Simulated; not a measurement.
# Ag4Hg2I4, a composed functional: a self-consistent calculation at fixed positions

Program: an electronic-structure code (development build), plane waves with its own PAW datasets. The cell is a known structure type with other elements put in, at an estimated volume. It was generated, and needn't be a real material.

## Input

Lengths are in Å, energies in eV and positions fractional. Keys for the starting density, mixing and convergence are left out.

```yaml
crystal:
  lattice:
    - [4.592786, 0.0, 0.0]
    - [0.0, 9.101661, 0.0]
    - [-2.202738, 0.0, 7.151245]
  atoms:
    - { symbol: Ag, position: [0.6297, 0.1511, 0.4081] }
    - { symbol: Ag, position: [0.3703, 0.6511, 0.0919] }
    - { symbol: Ag, position: [0.3703, 0.8489, 0.5919] }
    - { symbol: Ag, position: [0.6297, 0.3489, 0.9081] }
    - { symbol: Hg, position: [0.0, 0.0, 0.0] }
    - { symbol: Hg, position: [0.0, 0.5, 0.5] }
    - { symbol: I, position: [0.2014, 0.3705, 0.2338] }
    - { symbol: I, position: [0.7986, 0.8705, 0.2662] }
    - { symbol: I, position: [0.7986, 0.6295, 0.7662] }
    - { symbol: I, position: [0.2014, 0.1295, 0.7338] }
kpoints:
  mp_grid: { grid: [4, 2, 3], shift: [0.0, 0.0, 0.5] }
magnetization:
  spin_polarized: false
scf:
  occupations: { method: gaussian, width: 0.1414 }
  lower_state_search: "off"
hamiltonian:
  pseudopotentials: { kind: paw }
  xc: { exchange: { pbe: 0.43, b88: 0.57 }, correlation: pbe }
basis:
  ecutwfc: 420
```

## Result

- Free energy: -88177.2076 eV per cell, -8817.7208 eV per atom (its zero depends on the PAW datasets)
- Energy extrapolated to zero smearing: -88177.1827 eV per cell
- Valence electrons: 184
- k-points at the start of the run: 14
- Spin: not polarised

Electrons near each atom are the smooth valence density's integral over a sphere (radii in Å: Ag 1.40, Hg 1.40, I 1.40). The spheres may overlap, only waves up to 11 Å⁻¹ are summed, and the values aren't ionic charges.

| Atom | Electrons |
|---|---|
| Ag 1 | 17.88 |
| Ag 2 | 17.88 |
| Ag 3 | 17.88 |
| Ag 4 | 17.88 |
| Hg 5 | 18.66 |
| Hg 6 | 18.66 |
| I 7 | 15.10 |
| I 8 | 15.10 |
| I 9 | 15.10 |
| I 10 | 15.10 |

Long-wave Fourier components of the smooth valence density, as its integral over the cell times exp(-iG·r), in electrons:

| h k l | d, Å | Re | Im |
|---|---|---|---|
| 0 1 1 | 5.623 | -2.05 | 0.00 |
| 0 1 -1 | 5.623 | -2.05 | 0.00 |
| 0 2 0 | 4.551 | 8.93 | 0.00 |
| 1 0 0 | 4.389 | 4.76 | 0.00 |
| 1 1 0 | 3.954 | 0.92 | 0.00 |
| 1 -1 0 | 3.954 | -0.92 | 0.00 |
| 1 1 -1 | 3.929 | 3.21 | 0.00 |
| 1 -1 -1 | 3.929 | 3.21 | 0.00 |
| 0 2 1 | 3.839 | 17.8 | 0.00 |
| 0 2 -1 | 3.839 | -17.8 | 0.00 |
| 0 0 2 | 3.576 | 6.12 | 0.00 |
| 0 1 2 | 3.328 | 33.7 | 0.00 |
| 0 1 -2 | 3.328 | -33.7 | 0.00 |
| 1 0 -2 | 3.286 | 43.4 | 0.00 |

This state isn't known to be the ground state.
